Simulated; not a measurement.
# Sb8Os4, r2SCAN: a self-consistent calculation at fixed positions

Program: an electronic-structure code (development build), plane waves with its own PAW datasets. The cell is a crystal's, with a point defect. It was generated, and needn't be a real material.

## Input

Lengths are in Å, energies in eV and positions fractional. Keys for the starting density, mixing and convergence are left out.

```yaml
crystal:
  lattice:
    - [5.98071, -0.02886, -0.01228]
    - [-0.039116, 6.690419, 3.23744]
    - [-0.013277, 0.011762, 6.450397]
  atoms:
    - { symbol: Sb, position: [0.183999, 0.343598, 0.333787] }
    - { symbol: Sb, position: [0.174734, 0.3546, 0.825826] }
    - { symbol: Sb, position: [0.818649, 0.648914, 0.182278] }
    - { symbol: Sb, position: [0.80414, 0.627942, 0.699829] }
    - { symbol: Sb, position: [0.671202, 0.117909, 0.201815] }
    - { symbol: Sb, position: [0.678467, 0.141421, 0.693757] }
    - { symbol: Sb, position: [0.300663, 0.876478, 0.300089] }
    - { symbol: Os, position: [0.290602, 0.874009, 0.805725] }
    - { symbol: Sb, position: [0.002279, 0.995154, 0.006753] }
    - { symbol: Os, position: [0.01398, 0.000459, 0.509295] }
    - { symbol: Os, position: [0.509703, 0.491704, 0.997619] }
    - { symbol: Os, position: [0.515511, 0.492967, 0.48488] }
kpoints:
  mp_grid: { grid: [3, 3, 3], shift: [0.5, 0.0, 0.0] }
magnetization:
  spin_polarized: false
scf:
  occupations: { method: fermi_dirac }
  lower_state_search: "off"
hamiltonian:
  pseudopotentials: { kind: paw }
  xc: r2scan
basis:
  ecutwfc: 500
```

## Result

- Free energy: -97574.0423 eV per cell, -8131.1702 eV per atom (its zero depends on the PAW datasets)
- Energy extrapolated to zero smearing: -97573.9365 eV per cell
- Valence electrons: 184
- k-points at the start of the run: 14
- Spin: not polarised

Electrons near each atom are the smooth valence density's integral over a sphere (radii in Å: Sb 1.40, Os 1.40). The spheres may overlap, only waves up to 11 Å⁻¹ are summed, and the values aren't ionic charges.

| Atom | Electrons |
|---|---|
| Sb 1 | 13.28 |
| Sb 2 | 13.27 |
| Sb 3 | 13.37 |
| Sb 4 | 13.30 |
| Sb 5 | 13.30 |
| Sb 6 | 13.29 |
| Sb 7 | 13.40 |
| Os 8 | 14.83 |
| Sb 9 | 13.75 |
| Os 10 | 15.20 |
| Os 11 | 14.94 |
| Os 12 | 14.99 |

Long-wave Fourier components of the smooth valence density, as its integral over the cell times exp(-iG·r), in electrons:

| h k l | d, Å | Re | Im |
|---|---|---|---|
| 0 1 0 | 6.684 | 4.04 | -2.11 |
| 1 0 0 | 5.981 | 0.45 | -1.32 |
| 0 1 1 | 5.818 | -0.17 | 1.88 |
| 0 0 1 | 5.801 | -0.04 | 0.54 |
| 1 -1 0 | 4.479 | 26.9 | -10.0 |
| 1 1 0 | 4.436 | 23.1 | -4.06 |
| 1 -1 -1 | 4.187 | -2.19 | 1.72 |
| 1 0 1 | 4.165 | 0.24 | 2.76 |
| 1 0 -1 | 4.163 | 0.06 | -1.35 |
| 1 1 1 | 4.154 | 1.27 | 3.74 |
| 0 2 1 | 3.673 | -0.53 | 0.47 |
| 0 1 -1 | 3.660 | -1.40 | 4.73 |
| 0 2 0 | 3.342 | 29.5 | 2.53 |
| 0 1 2 | 3.225 | -0.47 | -7.50 |

This state isn't known to be the ground state.
